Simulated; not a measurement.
# Ni3Al3Tb3, PBE +U: a self-consistent calculation at fixed positions

Program: an electronic-structure code (development build), plane waves with its own PAW datasets. The cell matches entry 1522419 of the Crystallography Open Database, at 1.020 times its volume per atom.

## Input

Lengths are in Å, energies in eV and positions fractional. Keys for the starting density, mixing and convergence are left out.

```yaml
crystal:
  lattice:
    - [6.94407569, 0.0, 0.0]
    - [-3.47203785, 6.01375031, 0.0]
    - [0.0, 0.0, 4.00073932]
  atoms:
    - { symbol: Ni, position: [0.0, 0.0, 0.5] }
    - { symbol: Al, position: [0.2458, 0.0, 0.0] }
    - { symbol: Al, position: [0.7542, 0.7542, 0.0] }
    - { symbol: Al, position: [0.0, 0.2458, 0.0] }
    - { symbol: Ni, position: [0.3333, 0.6667, 0.0] }
    - { symbol: Ni, position: [0.6667, 0.3333, 0.0] }
    - { symbol: Tb, position: [0.5489, 0.0, 0.5] }
    - { symbol: Tb, position: [0.4511, 0.4511, 0.5] }
    - { symbol: Tb, position: [0.0, 0.5489, 0.5] }
kpoints:
  mp_grid: { grid: [3, 3, 5], shift: [0.0, 0.0, 0.0] }
magnetization:
  spin_polarized: true
scf:
  occupations: { method: fermi_dirac, width: 0.0199 }
hamiltonian:
  pseudopotentials: { kind: paw }
  xc: pbe
  hubbard:
    projectors: all-electron-ortho-atomic
    sites:
      - { species: Ni, l: d, u_eff: 5.38 }
      - { species: Tb, l: f, u_eff: 7.19 }
basis:
  ecutwfc: 420
```

## Result

- Free energy: -48958.8092 eV per cell, -5439.8677 eV per atom (its zero depends on the PAW datasets)
- Energy extrapolated to zero smearing: -48958.8048 eV per cell
- Valence electrons: 120
- k-points at the start of the run: 12
- Spin: collinear
- Total spin moment of the cell: about 18.9 μB

Electrons near each atom are the smooth valence density's integral over a sphere (radii in Å: Ni 1.38, Al 1.40, Tb 1.40). The spheres may overlap, only waves up to 11 Å⁻¹ are summed, and the values aren't ionic charges. The spin moments are the program's own, from other spheres that don't overlap.

| Atom | Electrons | Spin moment, μB |
|---|---|---|
| Ni 1 | 17.64 | 0.01 |
| Al 2 | 2.15 | 0.00 |
| Al 3 | 2.15 | 0.00 |
| Al 4 | 2.15 | 0.00 |
| Ni 5 | 17.77 | -0.05 |
| Ni 6 | 17.77 | -0.05 |
| Tb 7 | 16.77 | 6.09 |
| Tb 8 | 16.77 | 6.09 |
| Tb 9 | 16.77 | 6.09 |

Long-wave Fourier components of the smooth valence density, as its integral over the cell times exp(-iG·r), in electrons:

| h k l | d, Å | Re | Im |
|---|---|---|---|
| 0 1 0 | 6.014 | -12.6 | 0.00 |
| 1 0 0 | 6.014 | -12.6 | 0.00 |
| 1 -1 0 | 6.014 | -12.6 | 0.00 |
| 0 0 1 | 4.001 | -22.5 | 0.00 |
| 1 1 0 | 3.472 | 29.1 | 13.3 |
| 1 -2 0 | 3.472 | 29.1 | 13.3 |
| 2 -1 0 | 3.472 | 29.1 | -13.3 |
| 0 1 1 | 3.331 | -16.8 | 0.00 |
| 0 1 -1 | 3.331 | -16.8 | 0.00 |
| 1 0 1 | 3.331 | -16.8 | 0.00 |
| 1 0 -1 | 3.331 | -16.8 | 0.00 |
| 1 -1 1 | 3.331 | -16.9 | 0.00 |
| 1 -1 -1 | 3.331 | -16.9 | 0.00 |
| 0 2 0 | 3.007 | 29.8 | 0.00 |

This state isn't known to be the ground state. An open f shell has many self-consistent states, and a run often ends in a higher one.
